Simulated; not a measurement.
# La4Pb2Zn10, PBE: a self-consistent calculation at fixed positions

Program: an electronic-structure code (development build), plane waves with its own PAW datasets. The cell is strained, with displaced atoms. It was generated, and needn't be a real material.

## Input

Lengths are in Å, energies in eV and positions fractional. Keys for the starting density, mixing and convergence are left out.

```yaml
crystal:
  lattice:
    - [4.538811, 0.000409, -0.000142]
    - [2.26865, -8.389497, -0.000845]
    - [0.000287, -0.000843, -9.139534]
  atoms:
    - { symbol: La, position: [0.81135, 0.415066, 0.75828] }
    - { symbol: La, position: [0.191134, 0.602719, 0.26003] }
    - { symbol: La, position: [0.004731, 0.012712, 0.007589] }
    - { symbol: La, position: [0.031029, 0.970834, 0.500794] }
    - { symbol: Pb, position: [0.414014, 0.099357, 0.758844] }
    - { symbol: Pb, position: [0.534043, 0.893617, 0.265046] }
    - { symbol: Zn, position: [0.170163, 0.61899, 0.887939] }
    - { symbol: Zn, position: [0.829393, 0.361603, 0.40869] }
    - { symbol: Zn, position: [0.803518, 0.384724, 0.104648] }
    - { symbol: Zn, position: [0.173648, 0.639641, 0.614774] }
    - { symbol: Zn, position: [0.341942, 0.306868, 0.97806] }
    - { symbol: Zn, position: [0.642731, 0.706785, 0.484807] }
    - { symbol: Zn, position: [0.664652, 0.682044, 0.006742] }
    - { symbol: Zn, position: [0.325635, 0.299046, 0.522986] }
    - { symbol: Zn, position: [0.562317, 0.811919, 0.749319] }
    - { symbol: Zn, position: [0.375746, 0.207391, 0.232044] }
kpoints:
  mp_grid: { grid: [4, 2, 2], shift: [0.0, 0.0, 0.5] }
magnetization:
  spin_polarized: false
scf:
  occupations: { method: fermi_dirac }
  lower_state_search: "off"
hamiltonian:
  pseudopotentials: { kind: paw }
  xc: pbe
basis:
  ecutwfc: 420
```

## Result

- Free energy: -82008.5685 eV per cell, -5125.5355 eV per atom (its zero depends on the PAW datasets)
- Energy extrapolated to zero smearing: -82008.4520 eV per cell
- Valence electrons: 192
- k-points at the start of the run: 8
- Spin: not polarised

Electrons near each atom are the smooth valence density's integral over a sphere (radii in Å: La 1.40, Pb 1.40, Zn 1.40). The spheres may overlap, only waves up to 11 Å⁻¹ are summed, and the values aren't ionic charges.

| Atom | Electrons |
|---|---|
| La 1 | 8.27 |
| La 2 | 8.21 |
| La 3 | 8.17 |
| La 4 | 8.23 |
| Pb 5 | 12.35 |
| Pb 6 | 12.34 |
| Zn 7 | 11.36 |
| Zn 8 | 11.21 |
| Zn 9 | 11.27 |
| Zn 10 | 11.35 |
| Zn 11 | 11.41 |
| Zn 12 | 11.47 |
| Zn 13 | 11.33 |
| Zn 14 | 11.27 |
| Zn 15 | 11.38 |
| Zn 16 | 11.22 |

Long-wave Fourier components of the smooth valence density, as its integral over the cell times exp(-iG·r), in electrons:

| h k l | d, Å | Re | Im |
|---|---|---|---|
| 0 0 1 | 9.139 | 0.24 | 3.12 |
| 0 1 0 | 8.390 | -16.0 | 1.93 |
| 0 1 1 | 6.181 | -15.3 | -5.58 |
| 0 1 -1 | 6.180 | 8.48 | -4.02 |
| 0 0 2 | 4.570 | 8.56 | 1.96 |
| 1 0 0 | 4.381 | -21.1 | -8.09 |
| 1 1 0 | 4.381 | -30.1 | -7.61 |
| 0 2 0 | 4.195 | -25.2 | 2.48 |
| 0 1 2 | 4.013 | -21.2 | -2.22 |
| 0 1 -2 | 4.013 | -16.3 | -2.44 |
| 1 0 1 | 3.951 | 9.12 | 1.50 |
| 1 0 -1 | 3.951 | -11.5 | 1.92 |
| 1 1 1 | 3.951 | -7.95 | -0.04 |
| 1 1 -1 | 3.950 | 6.72 | 3.09 |

This state isn't known to be the ground state.
